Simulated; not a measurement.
# K2Cs2H2Se6, PBE: a self-consistent calculation at fixed positions

Program: an electronic-structure code (development build), plane waves with its own PAW datasets. The cell is a known structure type with other elements put in, then strained and with its atoms displaced. It was generated, and needn't be a real material.

## Input

Lengths are in Å, energies in eV and positions fractional. Keys for the starting density, mixing and convergence are left out.

```yaml
crystal:
  lattice:
    - [4.154526, 0.000991, 0.000169]
    - [2.075422, -7.678601, -0.024266]
    - [-0.000441, -0.034175, -10.847544]
  atoms:
    - { symbol: K, position: [0.973403, 0.02919, 0.998078] }
    - { symbol: K, position: [0.046092, 0.980063, 0.505946] }
    - { symbol: Cs, position: [0.733273, 0.523178, 0.763058] }
    - { symbol: Cs, position: [0.233026, 0.514482, 0.252635] }
    - { symbol: H, position: [0.47025, 0.088203, 0.747183] }
    - { symbol: H, position: [0.562818, 0.884406, 0.241125] }
    - { symbol: Se, position: [0.324935, 0.263062, 0.946662] }
    - { symbol: Se, position: [0.598426, 0.781971, 0.464761] }
    - { symbol: Se, position: [0.644211, 0.74472, 0.051607] }
    - { symbol: Se, position: [0.396455, 0.244086, 0.552551] }
    - { symbol: Se, position: [0.024351, 0.887903, 0.734139] }
    - { symbol: Se, position: [0.947416, 0.110736, 0.249769] }
kpoints:
  mp_grid: { grid: [5, 3, 2], shift: [0.0, 0.5, 0.0] }
magnetization:
  spin_polarized: false
scf:
  occupations: { method: fermi_dirac }
  lower_state_search: "off"
hamiltonian:
  pseudopotentials: { kind: paw }
  xc: pbe
basis:
  ecutwfc: 420
```

## Result

- Free energy: -47259.2607 eV per cell, -3938.2717 eV per atom (its zero depends on the PAW datasets)
- Energy extrapolated to zero smearing: -47258.9557 eV per cell
- Valence electrons: 134
- k-points at the start of the run: 16
- Spin: not polarised

Electrons near each atom are the smooth valence density's integral over a sphere (radii in Å: K 1.40, Cs 1.40, H 0.66, Se 1.40). The spheres may overlap, only waves up to 11 Å⁻¹ are summed, and the values aren't ionic charges.

| Atom | Electrons |
|---|---|
| K 1 | 8.03 |
| K 2 | 8.22 |
| Cs 3 | 6.70 |
| Cs 4 | 6.69 |
| H 5 | 0.41 |
| H 6 | 0.41 |
| Se 7 | 14.80 |
| Se 8 | 14.83 |
| Se 9 | 14.74 |
| Se 10 | 14.70 |
| Se 11 | 14.77 |
| Se 12 | 14.69 |

Long-wave Fourier components of the smooth valence density, as its integral over the cell times exp(-iG·r), in electrons:

| h k l | d, Å | Re | Im |
|---|---|---|---|
| 0 0 1 | 10.847 | -1.38 | 2.10 |
| 0 1 0 | 7.679 | 27.4 | 1.24 |
| 0 1 1 | 6.286 | -7.26 | -3.58 |
| 0 1 -1 | 6.249 | -5.73 | -2.94 |
| 0 0 2 | 5.424 | 18.9 | -4.45 |
| 0 1 2 | 4.443 | 7.95 | -3.17 |
| 0 1 -2 | 4.417 | -0.55 | 2.86 |
| 1 0 0 | 4.011 | 1.35 | -0.05 |
| 1 1 0 | 4.010 | -4.36 | 0.66 |
| 0 2 0 | 3.840 | -23.8 | 2.52 |
| 1 0 -1 | 3.764 | -2.90 | 2.81 |
| 1 1 1 | 3.763 | -15.9 | -4.21 |
| 1 0 1 | 3.760 | 13.9 | 1.64 |
| 1 1 -1 | 3.759 | 8.48 | -0.48 |

This state isn't known to be the ground state.
